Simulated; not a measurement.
# Li2AgIn, a composed functional: a self-consistent calculation at fixed positions

Program: an electronic-structure code (development build), plane waves with its own PAW datasets. The cell matches entry 1509395 of the Crystallography Open Database, at 0.975 times its volume per atom.

## Input

Lengths are in Å, energies in eV and positions fractional. Keys for the starting density, mixing and convergence are left out.

```yaml
crystal:
  lattice:
    - [0.0, 3.257793, 3.257793]
    - [3.257793, 0.0, 3.257793]
    - [3.257793, 3.257793, 0.0]
  atoms:
    - { symbol: Li, position: [0.25, 0.25, 0.25] }
    - { symbol: Ag, position: [0.75, 0.75, 0.75] }
    - { symbol: In, position: [0.0, 0.0, 0.0] }
    - { symbol: Li, position: [0.5, 0.5, 0.5] }
kpoints:
  mp_grid: { grid: [3, 3, 3], shift: [0, 0, 0] }
magnetization:
  spin_polarized: false
scf:
  occupations: { method: fermi_dirac }
hamiltonian:
  pseudopotentials: { kind: paw }
  xc: { exchange: pbesol, correlation: pbesol, exx: { coeff: 0.236 } }
basis:
  ecutwfc: 420
```

## Result

The hybrid ran on the mesh above. Its free energy and density were then corrected to a 5×5×5 mesh, by adding the change that a PBEsol run showed between the two meshes.

- Free energy: -13498.9781 eV per cell, -3374.7445 eV per atom (its zero depends on the PAW datasets)
- Valence electrons: 38
- k-points at the start of the run: 4
- Spin: not polarised

Electrons near each atom are the smooth valence density's integral over a sphere (radii in Å: Li 1.40, Ag 1.40, In 1.40). The spheres may overlap, only waves up to 11 Å⁻¹ are summed, and the values aren't ionic charges.

| Atom | Electrons |
|---|---|
| Li 1 | 2.70 |
| Ag 2 | 18.16 |
| In 3 | 11.53 |
| Li 4 | 2.68 |

Long-wave Fourier components of the smooth valence density, as its integral over the cell times exp(-iG·r), in electrons:

| h k l | d, Å | Re | Im |
|---|---|---|---|
| 0 0 1 | 3.762 | 6.88 | 12.4 |
| 0 1 0 | 3.762 | 6.88 | 12.4 |
| 1 0 0 | 3.762 | 6.88 | 12.4 |
| 1 1 1 | 3.762 | 6.88 | -12.4 |
| 0 1 1 | 3.258 | -5.27 | 0.00 |
| 1 0 1 | 3.258 | -5.27 | 0.00 |
| 1 1 0 | 3.258 | -5.27 | 0.00 |
| 0 1 -1 | 2.304 | 18.8 | 0.00 |
| 1 0 -1 | 2.304 | 18.8 | 0.00 |
| 1 1 2 | 2.304 | 18.8 | 0.00 |
| 1 2 1 | 2.304 | 18.8 | 0.00 |
| 1 -1 0 | 2.304 | 18.8 | 0.00 |
| 2 1 1 | 2.304 | 18.8 | 0.00 |
| 0 1 2 | 1.964 | 3.13 | -6.65 |

This state isn't known to be the ground state.
